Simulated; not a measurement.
# Ca2Cu2F8, a composed functional: a self-consistent calculation at fixed positions

Program: an electronic-structure code (development build), plane waves with its own PAW datasets. The cell is a slab in vacuum. It was generated, and needn't be a real material.

## Input

Lengths are in Å, energies in eV and positions fractional. Keys for the starting density, mixing and convergence are left out.

```yaml
crystal:
  lattice:
    - [5.458263, 0.0, 0.0]
    - [-2.500788, -5.887775, 0.0]
    - [0.0, 0.0, 21.40529318]
  atoms:
    - { symbol: Ca, position: [0.749587, 0.498654, 0.39709804] }
    - { symbol: Ca, position: [0.399705, 0.722469, 0.51194093] }
    - { symbol: Cu, position: [0.060666, 0.109637, 0.44767992] }
    - { symbol: Cu, position: [0.654943, 0.322476, 0.56469555] }
    - { symbol: F, position: [0.866303, 0.996451, 0.52089828] }
    - { symbol: F, position: [0.555933, 0.784653, 0.40595828] }
    - { symbol: F, position: [0.12621, 0.871081, 0.4414797] }
    - { symbol: F, position: [0.347694, 0.037586, 0.55559556] }
    - { symbol: F, position: [0.554364, 0.453588, 0.49070355] }
    - { symbol: F, position: [0.529603, 0.665836, 0.60290196] }
    - { symbol: F, position: [0.987799, 0.611798, 0.57583065] }
    - { symbol: F, position: [0.023752, 0.374685, 0.46382814] }
kpoints:
  mp_grid: { grid: [4, 3, 1], shift: [0.5, 0.5, 0.0] }
magnetization:
  spin_polarized: false
scf:
  occupations: { method: fermi_dirac, width: 0.019 }
  lower_state_search: "off"
hamiltonian:
  pseudopotentials: { kind: paw }
  xc: { exchange: r2scan, correlation: pbe }
efield:
  axis: 3
  dipole_correction: true
basis:
  ecutwfc: 500
```

## Result

- Free energy: -23385.7602 eV per cell, -1948.8134 eV per atom (its zero depends on the PAW datasets)
- Energy extrapolated to zero smearing: -23385.7482 eV per cell
- Valence electrons: 114
- k-points at the start of the run: 6
- Spin: not polarised

Electrons near each atom are the smooth valence density's integral over a sphere (radii in Å: Ca 1.40, Cu 1.40, F 0.96). The spheres may overlap, only waves up to 11 Å⁻¹ are summed, and the values aren't ionic charges.

| Atom | Electrons |
|---|---|
| Ca 1 | 8.30 |
| Ca 2 | 8.50 |
| Cu 3 | 19.50 |
| Cu 4 | 18.16 |
| F 5 | 6.69 |
| F 6 | 6.71 |
| F 7 | 6.81 |
| F 8 | 6.69 |
| F 9 | 6.77 |
| F 10 | 6.62 |
| F 11 | 6.63 |
| F 12 | 6.76 |

Long-wave Fourier components of the smooth valence density, as its integral over the cell times exp(-iG·r), in electrons:

| h k l | d, Å | Re | Im |
|---|---|---|---|
| 0 0 1 | 21.405 | -104 | -1.19 |
| 0 0 2 | 10.703 | 77.9 | 1.59 |
| 0 0 3 | 7.135 | -43.2 | -1.02 |
| 0 1 0 | 5.888 | -3.65 | -4.76 |
| 0 1 1 | 5.677 | 3.00 | 0.81 |
| 0 1 -1 | 5.677 | 0.62 | 11.0 |
| 0 0 4 | 5.351 | 9.67 | 0.03 |
| 0 1 2 | 5.159 | 0.56 | 0.92 |
| 0 1 -2 | 5.159 | 4.86 | -18.0 |
| 1 0 0 | 5.024 | -0.60 | 10.5 |
| 1 0 1 | 4.891 | -3.71 | -18.2 |
| 1 0 -1 | 4.891 | 2.23 | 1.79 |
| 1 -1 0 | 4.878 | 8.32 | -9.34 |
| 1 -1 1 | 4.756 | -2.42 | -0.23 |

This state isn't known to be the ground state.
